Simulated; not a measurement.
# La2F6Co2, PBE: a self-consistent calculation at fixed positions

Program: an electronic-structure code (development build), plane waves with its own PAW datasets. The cell is a known structure type with other elements put in, then strained and with its atoms displaced. It was generated, and needn't be a real material.

## Input

Lengths are in Å, energies in eV and positions fractional. Keys for the starting density, mixing and convergence are left out.

```yaml
crystal:
  lattice:
    - [5.496092, 0.00893, -0.051442]
    - [2.673203, 4.804125, -0.035936]
    - [2.625422, 1.56147, 4.541932]
  atoms:
    - { symbol: La, position: [0.277953, 0.255737, 0.258622] }
    - { symbol: La, position: [0.753706, 0.733895, 0.712629] }
    - { symbol: F, position: [0.197095, 0.316258, 0.757621] }
    - { symbol: F, position: [0.751416, 0.150492, 0.327719] }
    - { symbol: F, position: [0.286784, 0.785846, 0.165261] }
    - { symbol: F, position: [0.792376, 0.721999, 0.227057] }
    - { symbol: F, position: [0.235379, 0.782245, 0.674081] }
    - { symbol: F, position: [0.707743, 0.224331, 0.80014] }
    - { symbol: Co, position: [0.954244, 0.016015, 0.996405] }
    - { symbol: Co, position: [0.513266, 0.506119, 0.438214] }
kpoints:
  mp_grid: { grid: [4, 4, 4], shift: [0.5, 0.0, 0.5] }
magnetization:
  spin_polarized: false
scf:
  occupations: { method: fermi_dirac }
  lower_state_search: "off"
hamiltonian:
  pseudopotentials: { kind: paw }
  xc: pbe
basis:
  ecutwfc: 420
```

## Result

- Free energy: -27603.1622 eV per cell, -2760.3162 eV per atom (its zero depends on the PAW datasets)
- Energy extrapolated to zero smearing: -27603.0066 eV per cell
- Valence electrons: 98
- k-points at the start of the run: 32
- Spin: not polarised

Electrons near each atom are the smooth valence density's integral over a sphere (radii in Å: La 1.40, F 0.96, Co 1.39). The spheres may overlap, only waves up to 11 Å⁻¹ are summed, and the values aren't ionic charges.

| Atom | Electrons |
|---|---|
| La 1 | 8.30 |
| La 2 | 8.32 |
| F 3 | 6.74 |
| F 4 | 6.82 |
| F 5 | 6.76 |
| F 6 | 6.80 |
| F 7 | 6.73 |
| F 8 | 6.82 |
| Co 9 | 17.95 |
| Co 10 | 17.22 |

Long-wave Fourier components of the smooth valence density, as its integral over the cell times exp(-iG·r), in electrons:

| h k l | d, Å | Re | Im |
|---|---|---|---|
| 0 0 1 | 4.570 | -0.38 | -4.76 |
| 1 0 0 | 4.558 | -0.38 | 5.60 |
| 0 1 0 | 4.546 | 2.62 | 0.43 |
| 1 1 1 | 4.434 | 1.23 | -1.12 |
| 1 1 0 | 3.958 | 26.2 | 5.39 |
| 0 1 1 | 3.910 | 27.1 | 0.03 |
| 1 0 1 | 3.892 | 26.0 | 8.59 |
| 1 0 -1 | 2.817 | 18.9 | -4.85 |
| 0 1 -1 | 2.805 | 18.4 | -2.75 |
| 1 -1 0 | 2.782 | 19.5 | 5.46 |
| 1 2 1 | 2.748 | 22.1 | 2.24 |
| 2 1 1 | 2.747 | 18.7 | 9.40 |
| 1 1 2 | 2.735 | 20.1 | 6.94 |
| 1 1 -1 | 2.407 | 0.66 | 4.71 |

This state isn't known to be the ground state.
